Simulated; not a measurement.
# Si6Ir8Zn2, PBE: a self-consistent calculation at fixed positions

Program: an electronic-structure code (development build), plane waves with its own PAW datasets. The cell is a known structure type with other elements put in, at an estimated volume. It was generated, and needn't be a real material.

## Input

Lengths are in Å, energies in eV and positions fractional. Keys for the starting density, mixing and convergence are left out.

```yaml
crystal:
  lattice:
    - [3.057008, 0.0, 0.0]
    - [0.0, 25.306195, 0.0]
    - [0.0, 0.0, 3.078627]
  atoms:
    - { symbol: Si, position: [0.0, 0.1224, 0.0] }
    - { symbol: Si, position: [0.0, 0.8776, 0.0] }
    - { symbol: Ir, position: [0.0, 0.30476, 0.0] }
    - { symbol: Ir, position: [0.0, 0.69524, 0.0] }
    - { symbol: Si, position: [0.0, 0.235, 0.5] }
    - { symbol: Si, position: [0.0, 0.765, 0.5] }
    - { symbol: Ir, position: [0.5, 0.80476, 0.0] }
    - { symbol: Ir, position: [0.5, 0.19524, 0.0] }
    - { symbol: Ir, position: [0.5, 0.91598, 0.5] }
    - { symbol: Ir, position: [0.5, 0.08402, 0.5] }
    - { symbol: Zn, position: [0.5, 0.5, 0.0] }
    - { symbol: Ir, position: [0.0, 0.41598, 0.5] }
    - { symbol: Ir, position: [0.0, 0.58402, 0.5] }
    - { symbol: Si, position: [0.5, 0.6224, 0.0] }
    - { symbol: Si, position: [0.5, 0.3776, 0.0] }
    - { symbol: Zn, position: [0.0, 0.0, 0.0] }
kpoints:
  mp_grid: { grid: [6, 1, 6], shift: [0.5, 0.0, 0.5] }
magnetization:
  spin_polarized: false
scf:
  occupations: { method: cold, width: 0.067 }
  lower_state_search: "off"
hamiltonian:
  pseudopotentials: { kind: paw }
  xc: pbe
basis:
  ecutwfc: 420
```

## Result

- Free energy: -105939.4071 eV per cell, -6621.2129 eV per atom (its zero depends on the PAW datasets)
- Energy extrapolated to zero smearing: -105939.4056 eV per cell
- Valence electrons: 184
- k-points at the start of the run: 9
- Spin: not polarised

Electrons near each atom are the smooth valence density's integral over a sphere (radii in Å: Si 1.40, Ir 1.40, Zn 1.40). The spheres may overlap, only waves up to 11 Å⁻¹ are summed, and the values aren't ionic charges.

| Atom | Electrons |
|---|---|
| Si 1 | 4.36 |
| Si 2 | 4.36 |
| Ir 3 | 16.18 |
| Ir 4 | 16.18 |
| Si 5 | 4.38 |
| Si 6 | 4.38 |
| Ir 7 | 16.48 |
| Ir 8 | 16.48 |
| Ir 9 | 16.23 |
| Ir 10 | 16.23 |
| Zn 11 | 10.97 |
| Ir 12 | 16.21 |
| Ir 13 | 16.21 |
| Si 14 | 4.34 |
| Si 15 | 4.34 |
| Zn 16 | 10.97 |

Long-wave Fourier components of the smooth valence density, as its integral over the cell times exp(-iG·r), in electrons:

| h k l | d, Å | Re | Im |
|---|---|---|---|
| 0 1 0 | 25.306 | 0.73 | 0.00 |
| 0 2 0 | 12.653 | -1.87 | 0.00 |
| 0 3 0 | 8.435 | -1.82 | 0.00 |
| 0 4 0 | 6.327 | -3.84 | 0.00 |
| 0 5 0 | 5.061 | 2.17 | 0.00 |
| 0 6 0 | 4.218 | -11.6 | 0.00 |
| 0 7 0 | 3.615 | -1.91 | 0.00 |
| 0 8 0 | 3.163 | -34.2 | 0.00 |
| 0 0 1 | 3.079 | 19.2 | 0.00 |
| 1 0 0 | 3.057 | 2.12 | 0.00 |
| 0 1 1 | 3.056 | -0.17 | 0.00 |
| 0 1 -1 | 3.056 | -0.17 | 0.00 |
| 1 1 0 | 3.035 | -28.3 | 0.00 |
| 1 -1 0 | 3.035 | -28.3 | 0.00 |

This state isn't known to be the ground state.
